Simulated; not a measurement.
# Os3Tb3Ga9, PBE: a self-consistent calculation at fixed positions

Program: an electronic-structure code (development build), plane waves with its own PAW datasets. The cell is disordered. It was generated, and needn't be a real material.

## Input

Lengths are in Å, energies in eV and positions fractional. Keys for the starting density, mixing and convergence are left out.

```yaml
crystal:
  lattice:
    - [5.717223, -0.714846, -0.467267]
    - [-0.47462, 6.419579, 0.456301]
    - [0.321752, -0.358716, 7.205282]
  atoms:
    - { symbol: Os, position: [0.390843, 0.717505, 0.988526] }
    - { symbol: Os, position: [0.177625, 0.076416, 0.266123] }
    - { symbol: Os, position: [0.771349, 0.821042, 0.199779] }
    - { symbol: Tb, position: [0.597792, 0.303729, 0.691815] }
    - { symbol: Tb, position: [0.591086, 0.369514, 0.133449] }
    - { symbol: Tb, position: [0.759895, 0.81042, 0.714473] }
    - { symbol: Ga, position: [0.898908, 0.273209, 0.40428] }
    - { symbol: Ga, position: [0.280151, 0.06317, 0.933789] }
    - { symbol: Ga, position: [0.318463, 0.901536, 0.633644] }
    - { symbol: Ga, position: [0.105684, 0.169727, 0.660114] }
    - { symbol: Ga, position: [0.237332, 0.534568, 0.672657] }
    - { symbol: Ga, position: [0.979237, 0.533074, 0.920925] }
    - { symbol: Ga, position: [0.379789, 0.640813, 0.33978] }
    - { symbol: Ga, position: [0.992824, 0.645202, 0.436683] }
    - { symbol: Ga, position: [0.908069, 0.159769, 0.944809] }
kpoints:
  mp_grid: { grid: [3, 3, 3], shift: [0.0, 0.0, 0.0] }
magnetization:
  spin_polarized: false
scf:
  occupations: { method: fermi_dirac }
  lower_state_search: "off"
hamiltonian:
  pseudopotentials: { kind: paw }
  xc: pbe
basis:
  ecutwfc: 420
```

## Result

- Free energy: -98011.1833 eV per cell, -6534.0789 eV per atom (its zero depends on the PAW datasets)
- Energy extrapolated to zero smearing: -98010.0337 eV per cell
- Valence electrons: 222
- k-points at the start of the run: 14
- Spin: not polarised

Electrons near each atom are the smooth valence density's integral over a sphere (radii in Å: Os 1.40, Tb 1.40, Ga 1.40). The spheres may overlap, only waves up to 11 Å⁻¹ are summed, and the values aren't ionic charges.

| Atom | Electrons |
|---|---|
| Os 1 | 14.93 |
| Os 2 | 14.75 |
| Os 3 | 14.77 |
| Tb 4 | 17.15 |
| Tb 5 | 17.13 |
| Tb 6 | 17.11 |
| Ga 7 | 12.40 |
| Ga 8 | 12.67 |
| Ga 9 | 12.49 |
| Ga 10 | 12.80 |
| Ga 11 | 12.68 |
| Ga 12 | 12.45 |
| Ga 13 | 12.28 |
| Ga 14 | 12.52 |
| Ga 15 | 12.46 |

Long-wave Fourier components of the smooth valence density, as its integral over the cell times exp(-iG·r), in electrons:

| h k l | d, Å | Re | Im |
|---|---|---|---|
| 0 0 1 | 7.218 | 4.34 | 15.8 |
| 0 1 0 | 6.321 | -2.05 | 1.17 |
| 1 0 0 | 5.660 | 7.99 | -6.26 |
| 0 1 1 | 4.783 | 9.44 | 0.73 |
| 0 1 -1 | 4.727 | -0.68 | -7.46 |
| 1 -1 0 | 4.714 | 3.52 | -1.45 |
| 1 0 -1 | 4.514 | -19.0 | 5.92 |
| 1 0 1 | 4.396 | -6.06 | 7.28 |
| 1 -1 -1 | 4.005 | 7.35 | 7.40 |
| 1 -1 1 | 3.890 | 2.16 | -13.5 |
| 1 1 0 | 3.849 | 14.5 | -19.4 |
| 0 0 2 | 3.609 | -16.6 | -9.97 |
| 1 1 -1 | 3.413 | 9.66 | 4.50 |
| 1 1 1 | 3.381 | -3.15 | -20.5 |

This state isn't known to be the ground state.
